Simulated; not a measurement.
# GdPb3, a composed functional: a self-consistent calculation at fixed positions

Program: an electronic-structure code (development build), plane waves with its own PAW datasets. The cell is disordered. It was generated, and needn't be a real material.

## Input

Lengths are in Å, energies in eV and positions fractional. Keys for the starting density, mixing and convergence are left out.

```yaml
crystal:
  lattice:
    - [5.100775, -0.756364, 1.207372]
    - [-0.793955, 4.570619, -0.892563]
    - [-3.580924, 0.637082, 4.816377]
  atoms:
    - { symbol: Gd, position: [0.938035, 0.775697, 0.477381] }
    - { symbol: Pb, position: [0.380852, 0.43039, 0.835115] }
    - { symbol: Pb, position: [0.315701, 0.887412, 0.12555] }
    - { symbol: Pb, position: [0.905396, 0.232859, 0.030647] }
kpoints:
  mp_grid: { grid: [4, 4, 4], shift: [0.5, 0.0, 0.5] }
magnetization:
  spin_polarized: false
scf:
  occupations: { method: fermi_dirac }
  lower_state_search: "off"
hamiltonian:
  pseudopotentials: { kind: paw }
  xc: { exchange: { pbe: 0.14, b88: 0.86 }, correlation: pbe }
basis:
  ecutwfc: 420
```

## Result

- Free energy: -45182.4608 eV per cell, -11295.6152 eV per atom (its zero depends on the PAW datasets)
- Energy extrapolated to zero smearing: -45181.9976 eV per cell
- Valence electrons: 60
- k-points at the start of the run: 32
- Spin: not polarised

Electrons near each atom are the smooth valence density's integral over a sphere (radii in Å: Gd 1.40, Pb 1.40). The spheres may overlap, only waves up to 11 Å⁻¹ are summed, and the values aren't ionic charges.

| Atom | Electrons |
|---|---|
| Gd 1 | 15.80 |
| Pb 2 | 12.14 |
| Pb 3 | 12.17 |
| Pb 4 | 12.11 |

Long-wave Fourier components of the smooth valence density, as the integral over the cell of the density times exp(-iG·r), in electrons:

| h k l | d, Å | Re | Im |
|---|---|---|---|
| 0 0 1 | 5.490 | 10.2 | -2.57 |
| 1 0 0 | 4.531 | 9.51 | -5.57 |
| 1 0 -1 | 4.531 | -12.1 | -2.67 |
| 0 1 0 | 4.414 | 1.84 | 5.51 |
| 1 -1 0 | 3.931 | 2.67 | -3.62 |
| 1 -1 -1 | 3.697 | -6.69 | 3.66 |
| 0 1 -1 | 3.626 | -7.74 | -6.05 |
| 0 1 1 | 3.280 | 6.47 | -28.2 |
| 1 0 1 | 2.948 | -7.44 | -12.1 |
| 1 0 -2 | 2.948 | 19.3 | 11.4 |
| 1 -1 1 | 2.856 | -13.5 | 23.7 |
| 1 1 -1 | 2.807 | 19.3 | -16.6 |
| 0 0 2 | 2.745 | 12.2 | -0.61 |
| 1 1 0 | 2.718 | 6.58 | 4.21 |

This state isn't known to be the ground state. Spin polarisation was switched off, and a magnetic state may lie much lower.
